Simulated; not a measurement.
# Cd2KF5V, HSE06: a self-consistent calculation at fixed positions

Program: an electronic-structure code (development build), plane waves with its own PAW datasets. The cell is a crystal's, with a point defect. It was generated, and needn't be a real material.

## Input

Lengths are in Å, energies in eV and positions fractional. Keys for the starting density, mixing and convergence are left out.

```yaml
crystal:
  lattice:
    - [0.041478, 4.209636, 4.077009]
    - [4.15388, 0.066729, 4.051758]
    - [4.21757, 4.248075, 0.003039]
  atoms:
    - { symbol: Cd, position: [0.23343, 0.267187, 0.243672] }
    - { symbol: Cd, position: [0.726816, 0.751158, 0.759803] }
    - { symbol: K, position: [0.496788, 0.503785, 0.519459] }
    - { symbol: F, position: [0.74357, 0.218608, 0.248453] }
    - { symbol: F, position: [0.227047, 0.76818, 0.785111] }
    - { symbol: F, position: [0.778799, 0.18358, 0.812989] }
    - { symbol: F, position: [0.264129, 0.223475, 0.755397] }
    - { symbol: F, position: [0.771775, 0.761814, 0.267014] }
    - { symbol: V, position: [0.013566, 0.027362, 0.986243] }
kpoints:
  mp_grid: { grid: [2, 2, 2], shift: [0, 0, 0] }
magnetization:
  spin_polarized: false
scf:
  occupations: { method: fermi_dirac }
hamiltonian:
  pseudopotentials: { kind: paw }
  xc: hse06
total_charge: -2
basis:
  ecutwfc: 420
```

## Result

The hybrid ran on the mesh above. Its free energy and density were then corrected to a 4×4×4 mesh, by adding the change that a PBE run showed between the two meshes.

- Free energy: -24990.0272 eV per cell, -2776.6697 eV per atom (its zero depends on the PAW datasets)
- Valence electrons: 99
- k-points at the start of the run: 8
- Spin: not polarised

Electrons near each atom are the smooth valence density's integral over a sphere (radii in Å: Cd 1.40, K 1.40, F 0.96, V 1.40). The spheres may overlap, only waves up to 11 Å⁻¹ are summed, and the values aren't ionic charges.

| Atom | Electrons |
|---|---|
| Cd 1 | 18.79 |
| Cd 2 | 18.80 |
| K 3 | 8.31 |
| F 4 | 6.81 |
| F 5 | 6.82 |
| F 6 | 6.87 |
| F 7 | 6.86 |
| F 8 | 6.80 |
| V 9 | 13.52 |

Long-wave Fourier components of the smooth valence density, as its integral over the cell times exp(-iG·r), in electrons:

| h k l | d, Å | Re | Im |
|---|---|---|---|
| 1 1 1 | 4.822 | 10.3 | 5.20 |
| 0 0 1 | 4.817 | 8.84 | 7.36 |
| 1 0 0 | 4.760 | 5.05 | 5.20 |
| 0 1 0 | 4.721 | 7.82 | -7.07 |
| 1 0 1 | 4.194 | 3.75 | -3.30 |
| 0 1 1 | 4.164 | -9.19 | 0.97 |
| 1 1 0 | 4.063 | -9.70 | -0.78 |
| 1 1 2 | 2.993 | 35.6 | 0.73 |
| 2 1 1 | 2.928 | 34.2 | 7.92 |
| 1 -1 0 | 2.919 | 34.7 | 6.48 |
| 1 0 -1 | 2.916 | 23.2 | 2.40 |
| 0 1 -1 | 2.908 | 35.3 | -6.33 |
| 1 2 1 | 2.900 | 23.5 | -1.77 |
| 2 1 2 | 2.541 | 4.93 | -4.57 |

This state isn't known to be the ground state.
